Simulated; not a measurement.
# Fe2P2, PBE +U: a self-consistent calculation at fixed positions

Program: an electronic-structure code (development build), plane waves with its own PAW datasets. The cell is a known structure type with other elements put in, at an estimated volume. It was generated, and needn't be a real material.

## Input

Lengths are in Å, energies in eV and positions fractional. Keys for the starting density, mixing and convergence are left out.

```yaml
crystal:
  lattice:
    - [4.9613633, 2.48068165, 2.48068165]
    - [2.48068165, 4.9613633, 2.48068165]
    - [2.48068165, 2.48068165, 4.9613633]
  atoms:
    - { symbol: Fe, position: [0.0, 0.0, 0.0], spin: 5.0 }
    - { symbol: Fe, position: [0.5, 0.5, 0.5], spin: 5.0 }
    - { symbol: P, position: [0.25, 0.25, 0.25] }
    - { symbol: P, position: [0.75, 0.75, 0.75] }
kpoints:
  mp_grid: { grid: [6, 6, 6], shift: [0.0, 0.0, 0.0] }
magnetization:
  spin_polarized: true
scf:
  occupations: { method: fermi_dirac }
hamiltonian:
  pseudopotentials: { kind: paw }
  xc: pbe
  hubbard:
    projectors: all-electron-ortho-atomic
    sites: [{ species: Fe, l: d, u_eff: 1.76 }]
basis:
  ecutwfc: 420
```

## Result

- Free energy: -10469.6158 eV per cell, -2617.4039 eV per atom (its zero depends on the PAW datasets)
- Energy extrapolated to zero smearing: -10469.5761 eV per cell
- Valence electrons: 42
- k-points at the start of the run: 112 (the crystal's symmetry wasn't imposed)
- Spin: collinear
- Total spin moment of the cell: about 5.7 μB

Electrons near each atom are the smooth valence density's integral over a sphere (radii in Å: Fe 1.40, P 1.39). The spheres may overlap, only waves up to 11 Å⁻¹ are summed, and the values aren't ionic charges. The spin moments are the program's own, from other spheres that don't overlap.

| Atom | Electrons | Spin moment, μB |
|---|---|---|
| Fe 1 | 15.52 | 2.84 |
| Fe 2 | 15.52 | 2.84 |
| P 3 | 4.60 | -0.07 |
| P 4 | 4.60 | -0.07 |

Long-wave Fourier components of the smooth valence density, as its integral over the cell times exp(-iG·r), in electrons:

| h k l | d, Å | Re | Im |
|---|---|---|---|
| 0 0 1 | 2.992 | -0.05 | 0.00 |
| 0 1 0 | 2.992 | -0.03 | 0.00 |
| 1 0 0 | 2.992 | -0.03 | 0.00 |
| 2 2 2 | 2.864 | 19.0 | 0.00 |
| 0 1 1 | 2.864 | 18.9 | 0.00 |
| 1 0 1 | 2.864 | 18.9 | 0.00 |
| 1 1 0 | 2.864 | 19.0 | 0.00 |
| 1 1 2 | 2.481 | 22.1 | 0.00 |
| 1 2 1 | 2.481 | 22.1 | 0.00 |
| 2 1 1 | 2.481 | 22.1 | 0.00 |
| 2 2 1 | 2.276 | 0.10 | 0.00 |
| 2 2 3 | 1.910 | -0.05 | 0.00 |
| 3 3 3 | 1.910 | 0.10 | 0.00 |
| 2 3 2 | 1.910 | 0.12 | 0.00 |

This state isn't known to be the ground state.
